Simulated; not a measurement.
# Ti4OSb2, r2SCAN +U: a self-consistent calculation at fixed positions

Program: an electronic-structure code (development build), plane waves with its own PAW datasets. The cell is a known structure type with other elements put in, at an estimated volume. It was generated, and needn't be a real material.

## Input

Lengths are in Å, energies in eV and positions fractional. Keys for the starting density, mixing and convergence are left out.

```yaml
crystal:
  lattice:
    - [0.0, 4.21148815, 0.0]
    - [4.21148815, 0.0, 0.0]
    - [2.10574457, 2.10574457, -7.38656929]
  atoms:
    - { symbol: Ti, position: [0.32751, 0.32751, 0.34498], spin: 1.0 }
    - { symbol: Ti, position: [0.67249, 0.67249, 0.65502], spin: 1.0 }
    - { symbol: O, position: [0.5, 0.5, 0.0] }
    - { symbol: Sb, position: [0.1368, 0.1368, 0.7264] }
    - { symbol: Sb, position: [0.8632, 0.8632, 0.2736] }
    - { symbol: Ti, position: [0.5, 0.0, 0.0], spin: 1.0 }
    - { symbol: Ti, position: [0.0, 0.5, 0.0], spin: 1.0 }
kpoints:
  mp_grid: { grid: [5, 5, 3], shift: [0.0, 0.0, 0.5] }
magnetization:
  spin_polarized: true
scf:
  occupations: { method: cold, width: 0.154 }
hamiltonian:
  pseudopotentials: { kind: paw }
  xc: r2scan
  hubbard:
    projectors: all-electron-ortho-atomic
    sites: [{ species: Ti, l: d, u_eff: 6.22 }]
basis:
  ecutwfc: 500
```

## Result

- Free energy: -23577.1409 eV per cell, -3368.1630 eV per atom (its zero depends on the PAW datasets)
- Energy extrapolated to zero smearing: -23577.1409 eV per cell
- Valence electrons: 84
- k-points at the start of the run: 38 (the crystal's symmetry wasn't imposed)
- Spin: collinear
- Total spin moment of the cell: about 0.0 μB

Electrons near each atom are the smooth valence density's integral over a sphere (radii in Å: Ti 1.40, O 0.95, Sb 1.40). The spheres may overlap, only waves up to 11 Å⁻¹ are summed, and the values aren't ionic charges. The spin moments are the program's own, from other spheres that don't overlap.

| Atom | Electrons | Spin moment, μB |
|---|---|---|
| Ti 1 | 10.54 | 1.59 |
| Ti 2 | 10.54 | -1.59 |
| O 3 | 5.85 | 0.00 |
| Sb 4 | 13.55 | 0.01 |
| Sb 5 | 13.55 | -0.01 |
| Ti 6 | 11.01 | -1.31 |
| Ti 7 | 11.01 | 1.31 |

Long-wave Fourier components of the smooth valence density, as its integral over the cell times exp(-iG·r), in electrons:

| h k l | d, Å | Re | Im |
|---|---|---|---|
| 0 0 1 | 7.387 | 11.3 | 0.00 |
| 0 1 1 | 4.050 | 1.17 | -0.02 |
| 1 0 1 | 4.050 | 1.17 | 0.02 |
| 0 1 0 | 4.050 | 1.15 | 0.03 |
| 1 0 0 | 4.050 | 1.15 | -0.03 |
| 0 0 2 | 3.693 | -4.23 | 0.00 |
| 0 1 2 | 3.201 | -5.56 | 0.00 |
| 1 0 2 | 3.201 | -5.56 | 0.00 |
| 0 1 -1 | 3.201 | -5.52 | 0.00 |
| 1 0 -1 | 3.201 | -5.52 | 0.00 |
| 1 -1 0 | 2.978 | 22.2 | -0.02 |
| 1 1 1 | 2.978 | 22.2 | 0.00 |
| 1 1 2 | 2.762 | -19.5 | 0.00 |
| 1 -1 1 | 2.762 | -19.5 | 0.07 |

This state isn't known to be the ground state.
